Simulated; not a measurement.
# As2Fe2La2, PBE with spin-orbit coupling: a self-consistent calculation at fixed positions

Program: an electronic-structure code (development build), plane waves with its own PAW datasets. The cell is a known structure type with other elements put in, at an estimated volume. It was generated, and needn't be a real material.

## Input

Lengths are in Å, energies in eV and positions fractional. Keys for the starting density, mixing and convergence are left out.

```yaml
crystal:
  lattice:
    - [4.356211, 0.0, 0.0]
    - [0.0, 4.356211, 0.0]
    - [0.0, 0.0, 7.301318]
  atoms:
    - { symbol: As, position: [0.25, 0.25, 0.23626] }
    - { symbol: As, position: [0.75, 0.75, 0.76374] }
    - { symbol: Fe, position: [0.75, 0.25, 0.0] }
    - { symbol: Fe, position: [0.25, 0.75, 0.0] }
    - { symbol: La, position: [0.25, 0.25, 0.655] }
    - { symbol: La, position: [0.75, 0.75, 0.345] }
kpoints:
  mp_grid: { grid: [4, 4, 3], shift: [0.5, 0.5, 0.0] }
magnetization:
  noncollinear: true
  spin_orbit: true
scf:
  occupations: { method: fermi_dirac }
hamiltonian:
  pseudopotentials: { kind: paw_fr }
  xc: pbe
basis:
  ecutwfc: 420
```

## Result

- Free energy: -31186.4650 eV per cell, -5197.7442 eV per atom (its zero depends on the PAW datasets)
- Energy extrapolated to zero smearing: -31186.2521 eV per cell
- Valence electrons: 84
- k-points at the start of the run: 6
- Spin: spinor wavefunctions, with every site's spin moment under 0.01 μB

Electrons near each atom are the smooth valence density's integral over a sphere (radii in Å: As 1.40, Fe 1.40, La 1.40). The spheres may overlap, only waves up to 11 Å⁻¹ are summed, and the values aren't ionic charges.

| Atom | Electrons |
|---|---|
| As 1 | 14.05 |
| As 2 | 14.05 |
| Fe 3 | 15.22 |
| Fe 4 | 15.22 |
| La 5 | 8.23 |
| La 6 | 8.23 |

Long-wave Fourier components of the smooth valence density, as its integral over the cell times exp(-iG·r), in electrons:

| h k l | d, Å | Re | Im |
|---|---|---|---|
| 0 0 1 | 7.301 | 22.3 | 0.00 |
| 0 1 1 | 3.741 | -13.6 | 0.00 |
| 0 1 -1 | 3.741 | 13.6 | 0.00 |
| 1 0 1 | 3.741 | -13.6 | 0.00 |
| 1 0 -1 | 3.741 | 13.6 | 0.00 |
| 0 0 2 | 3.651 | -1.07 | 0.00 |
| 1 1 0 | 3.080 | -5.59 | 0.00 |
| 1 -1 0 | 3.080 | 5.59 | 0.00 |
| 1 1 1 | 2.838 | 24.5 | 0.00 |
| 1 1 -1 | 2.838 | 24.5 | 0.00 |
| 1 -1 1 | 2.838 | -24.5 | 0.00 |
| 1 -1 -1 | 2.838 | -24.5 | 0.00 |
| 0 1 2 | 2.798 | -9.66 | 0.00 |
| 0 1 -2 | 2.798 | 9.66 | 0.00 |

A later search on this cell and these settings reached a state 242 meV per atom lower, so the state above isn't the ground state.
